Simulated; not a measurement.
# HfTe, r2SCANh: a self-consistent calculation at fixed positions

Program: an electronic-structure code (development build), plane waves with its own PAW datasets. The cell is a known structure type with other elements put in, then strained and with its atoms displaced. It was generated, and needn't be a real material.

## Input

Lengths are in Å, energies in eV and positions fractional. Keys for the starting density, mixing and convergence are left out.

```yaml
crystal:
  lattice:
    - [1.978886, 3.440832, 0.0132]
    - [-2.00393, 3.455292, 0.026954]
    - [-0.014116, 0.023793, 4.034681]
  atoms:
    - { symbol: Hf, position: [0.321892, 0.28441, 0.472553] }
    - { symbol: Te, position: [0.935883, 0.032983, 0.056186] }
kpoints:
  mp_grid: { grid: [3, 3, 3], shift: [0, 0, 0] }
magnetization:
  spin_polarized: false
scf:
  occupations: { method: gaussian, width: 0.0493 }
hamiltonian:
  pseudopotentials: { kind: paw }
  xc: r2scanh
basis:
  ecutwfc: 500
```

## Result

The hybrid ran on the mesh above. Its free energy and density were then corrected to a 5×5×5 mesh, by adding the change that an r2SCAN run showed between the two meshes.

- Free energy: -22726.8036 eV per cell, -11363.4018 eV per atom (its zero depends on the PAW datasets)
- Valence electrons: 42
- k-points at the start of the run: 14
- Spin: not polarised

Electrons near each atom are the smooth valence density's integral over a sphere (radii in Å: Hf 1.40, Te 1.40). The spheres may overlap, only waves up to 11 Å⁻¹ are summed, and the values aren't ionic charges.

| Atom | Electrons |
|---|---|
| Hf 1 | 23.78 |
| Te 2 | 14.29 |

Long-wave Fourier components of the smooth valence density, as its integral over the cell times exp(-iG·r), in electrons:

| h k l | d, Å | Re | Im |
|---|---|---|---|
| 0 0 1 | 4.034 | -9.12 | -7.59 |
| 0 1 0 | 3.460 | 6.21 | -20.5 |
| 1 1 0 | 3.448 | -4.46 | 13.6 |
| 1 0 0 | 3.438 | 1.39 | -12.7 |
| 0 1 1 | 2.642 | 7.70 | 11.3 |
| 1 1 1 | 2.636 | 22.1 | -8.71 |
| 1 0 -1 | 2.617 | 15.2 | 18.3 |
| 1 0 1 | 2.617 | 12.5 | 15.4 |
| 0 1 -1 | 2.611 | 14.1 | 15.7 |
| 1 1 -1 | 2.606 | 17.4 | -7.32 |
| 0 0 2 | 2.017 | 16.2 | 0.28 |
| 1 2 0 | 1.997 | 15.4 | 7.67 |
| 1 -1 0 | 1.991 | 16.7 | 0.57 |
| 2 1 0 | 1.985 | 15.7 | 8.57 |

This state isn't known to be the ground state.
